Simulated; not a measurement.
# Si6Ni3Er2, PBE: a self-consistent calculation at fixed positions

Program: an electronic-structure code (development build), plane waves with its own PAW datasets. The cell is a known structure type with other elements put in, then strained and with its atoms displaced. It was generated, and needn't be a real material.

## Input

Lengths are in Å, energies in eV and positions fractional. Keys for the starting density, mixing and convergence are left out.

```yaml
crystal:
  lattice:
    - [4.415492, 4.941035, 0.017833]
    - [4.346225, -4.879239, 0.028089]
    - [-0.020645, 0.004113, -3.921822]
  atoms:
    - { symbol: Si, position: [0.324526, 0.323722, 0.507445] }
    - { symbol: Si, position: [0.676621, 0.680749, 0.489432] }
    - { symbol: Ni, position: [0.005211, 0.996797, 0.501324] }
    - { symbol: Si, position: [0.388296, 0.082176, 0.502442] }
    - { symbol: Si, position: [0.601001, 0.918071, 0.499299] }
    - { symbol: Si, position: [0.078341, 0.399638, 0.495488] }
    - { symbol: Si, position: [0.916941, 0.610855, 0.494002] }
    - { symbol: Ni, position: [0.223072, 0.234115, 0.011437] }
    - { symbol: Ni, position: [0.770963, 0.773205, 0.014765] }
    - { symbol: Er, position: [0.268019, 0.72192, 0.007878] }
    - { symbol: Er, position: [0.733846, 0.274279, 0.005304] }
kpoints:
  mp_grid: { grid: [3, 3, 5], shift: [0.5, 0.0, 0.0] }
magnetization:
  spin_polarized: false
scf:
  occupations: { method: fermi_dirac }
  lower_state_search: "off"
hamiltonian:
  pseudopotentials: { kind: paw }
  xc: pbe
basis:
  ecutwfc: 420
```

## Result

- Free energy: -45488.2315 eV per cell, -4135.2938 eV per atom (its zero depends on the PAW datasets)
- Energy extrapolated to zero smearing: -45487.6813 eV per cell
- Valence electrons: 122
- k-points at the start of the run: 23
- Spin: not polarised

Electrons near each atom are the smooth valence density's integral over a sphere (radii in Å: Si 1.40, Ni 1.38, Er 1.40). The spheres may overlap, only waves up to 11 Å⁻¹ are summed, and the values aren't ionic charges.

| Atom | Electrons |
|---|---|
| Si 1 | 5.21 |
| Si 2 | 5.32 |
| Ni 3 | 17.49 |
| Si 4 | 4.75 |
| Si 5 | 4.73 |
| Si 6 | 4.70 |
| Si 7 | 4.78 |
| Ni 8 | 18.13 |
| Ni 9 | 18.16 |
| Er 10 | 20.01 |
| Er 11 | 19.99 |

Long-wave Fourier components of the smooth valence density, as its integral over the cell times exp(-iG·r), in electrons:

| h k l | d, Å | Re | Im |
|---|---|---|---|
| 1 0 0 | 6.583 | 15.5 | -0.51 |
| 0 1 0 | 6.492 | 12.4 | 0.37 |
| 1 -1 0 | 4.910 | 14.0 | 1.01 |
| 1 1 0 | 4.380 | 8.89 | 0.13 |
| 0 0 1 | 3.922 | 36.9 | -3.95 |
| 1 0 -1 | 3.379 | -12.5 | 0.77 |
| 0 1 -1 | 3.370 | -15.6 | -0.71 |
| 1 0 1 | 3.360 | -12.0 | 0.40 |
| 0 1 1 | 3.343 | -14.1 | -0.42 |
| 2 0 0 | 3.292 | -42.6 | -1.49 |
| 0 2 0 | 3.246 | -41.8 | 1.14 |
| 2 -1 0 | 3.080 | 28.0 | -1.19 |
| 1 -1 1 | 3.067 | -15.0 | 1.46 |
| 1 -1 -1 | 3.061 | -15.4 | 3.44 |

This state isn't known to be the ground state.
